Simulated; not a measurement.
# VN, r2SCAN with spin-orbit coupling: a self-consistent calculation at fixed positions

Program: an electronic-structure code (development build), plane waves with its own PAW datasets. The cell matches entry 9008765 of the Crystallography Open Database, at 1.039 times its volume per atom.

## Input

Lengths are in Å, energies in eV and positions fractional. Keys for the starting density, mixing and convergence are left out.

```yaml
crystal:
  lattice:
    - [0.0, 2.09021, 2.09021]
    - [2.09021, 0.0, 2.09021]
    - [2.09021, 2.09021, 0.0]
  atoms:
    - { symbol: V, position: [0.5, 0.5, 0.5], spin: 2, spin_axis: [0.70711, 0.70711, 0.0] }
    - { symbol: "N", position: [0.0, 0.0, 0.0] }
kpoints:
  mp_grid: { grid: [7, 7, 7], shift: [0.0, 0.0, 0.0] }
magnetization:
  noncollinear: true
  spin_orbit: true
scf:
  occupations: { method: fermi_dirac }
hamiltonian:
  pseudopotentials: { kind: paw_fr }
  xc: r2scan
basis:
  ecutwfc: 500
```

## Result

- Free energy: -3303.2923 eV per cell, -1651.6461 eV per atom (its zero depends on the PAW datasets)
- Energy extrapolated to zero smearing: -3303.2610 eV per cell
- Valence electrons: 18
- k-points at the start of the run: 64
- Spin: spinor wavefunctions
- Total spin moment of the cell: about (0.9, 0.9, 0.0) μB

Electrons near each atom are the smooth valence density's integral over a sphere (radii in Å: V 1.40, N 1.02). The spheres may overlap, only waves up to 11 Å⁻¹ are summed, and the values aren't ionic charges. The spin moments are the program's own, under a smooth weight round each atom that overlaps its neighbours', so an atom can show some of a neighbour's spin and they needn't add up to the total.

| Atom | Electrons | Spin moment (x, y, z), μB |
|---|---|---|
| V 1 | 12.84 | 0.80, 0.80, 0.00 |
| N 2 | 5.08 | 0.15, 0.15, 0.00 |

Long-wave Fourier components of the smooth valence density, as its integral over the cell times exp(-iG·r), in electrons:

| h k l | d, Å | Re | Im |
|---|---|---|---|
| 0 0 1 | 2.414 | -4.18 | 0.00 |
| 0 1 0 | 2.414 | -4.18 | 0.00 |
| 1 0 0 | 2.414 | -4.18 | 0.00 |
| 1 1 1 | 2.414 | -4.18 | 0.00 |
| 0 1 1 | 2.090 | 8.26 | 0.00 |
| 1 0 1 | 2.090 | 8.26 | 0.00 |
| 1 1 0 | 2.090 | 8.26 | 0.00 |
| 1 2 1 | 1.478 | 4.61 | 0.00 |
| 2 1 1 | 1.478 | 4.61 | 0.00 |
| 0 1 -1 | 1.478 | 4.61 | 0.00 |
| 1 0 -1 | 1.478 | 4.61 | 0.00 |
| 1 1 2 | 1.478 | 4.61 | 0.00 |
| 1 -1 0 | 1.478 | 4.61 | 0.00 |
| 0 1 2 | 1.260 | -2.03 | 0.00 |

This state isn't known to be the ground state.
